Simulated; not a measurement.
# H2Pd2, PBE: a self-consistent calculation at fixed positions

Program: an electronic-structure code (development build), plane waves with its own PAW datasets. The cell is strained, with displaced atoms. It was generated, and needn't be a real material.

## Input

Lengths are in Å, energies in eV and positions fractional. Keys for the starting density, mixing and convergence are left out.

```yaml
crystal:
  lattice:
    - [-2.01087, 0.003662, 2.051501]
    - [2.004194, -0.000398, 2.044824]
    - [-0.00406, 4.076848, 0.003263]
  atoms:
    - { symbol: H, position: [0.005878, 0.027238, 0.017397] }
    - { symbol: H, position: [0.511283, 0.526893, 0.501333] }
    - { symbol: Pd, position: [0.951841, 0.968594, 0.48734] }
    - { symbol: Pd, position: [0.498636, 0.504217, 0.007031] }
kpoints:
  mp_grid: { grid: [6, 6, 5], shift: [0.0, 0.0, 0.0] }
magnetization:
  spin_polarized: false
scf:
  occupations: { method: cold, width: 0.1425 }
  lower_state_search: "off"
hamiltonian:
  pseudopotentials: { kind: paw }
  xc: pbe
basis:
  ecutwfc: 420
```

## Result

- Free energy: -13977.5308 eV per cell, -3494.3827 eV per atom (its zero depends on the PAW datasets)
- Energy extrapolated to zero smearing: -13977.5310 eV per cell
- Valence electrons: 38
- k-points at the start of the run: 92
- Spin: not polarised

Electrons near each atom are the smooth valence density's integral over a sphere (radii in Å: H 0.66, Pd 1.40). The spheres may overlap, only waves up to 11 Å⁻¹ are summed, and the values aren't ionic charges.

| Atom | Electrons |
|---|---|
| H 1 | 0.62 |
| H 2 | 0.64 |
| Pd 3 | 17.52 |
| Pd 4 | 17.49 |

Long-wave Fourier components of the smooth valence density, as the integral over the cell of the density times exp(-iG·r), in electrons:

| h k l | d, Å | Re | Im |
|---|---|---|---|
| 0 0 1 | 4.077 | 0.03 | -1.82 |
| 1 0 0 | 2.872 | -0.52 | 3.29 |
| 0 1 0 | 2.863 | -0.22 | 2.51 |
| 1 0 1 | 2.351 | -16.8 | -3.23 |
| 1 0 -1 | 2.345 | -17.2 | -2.52 |
| 0 1 -1 | 2.343 | -17.3 | -1.36 |
| 0 1 1 | 2.342 | -17.0 | -2.10 |
| 1 1 0 | 2.048 | 15.2 | 3.36 |
| 0 0 2 | 2.038 | 15.9 | 0.44 |
| 1 -1 0 | 2.007 | 15.6 | 1.13 |
| 1 1 1 | 1.831 | 1.03 | -3.95 |
| 1 1 -1 | 1.829 | 0.56 | -2.39 |
| 1 -1 1 | 1.802 | 0.11 | -1.24 |
| 1 -1 -1 | 1.800 | -0.03 | 0.39 |

This state isn't known to be the ground state.
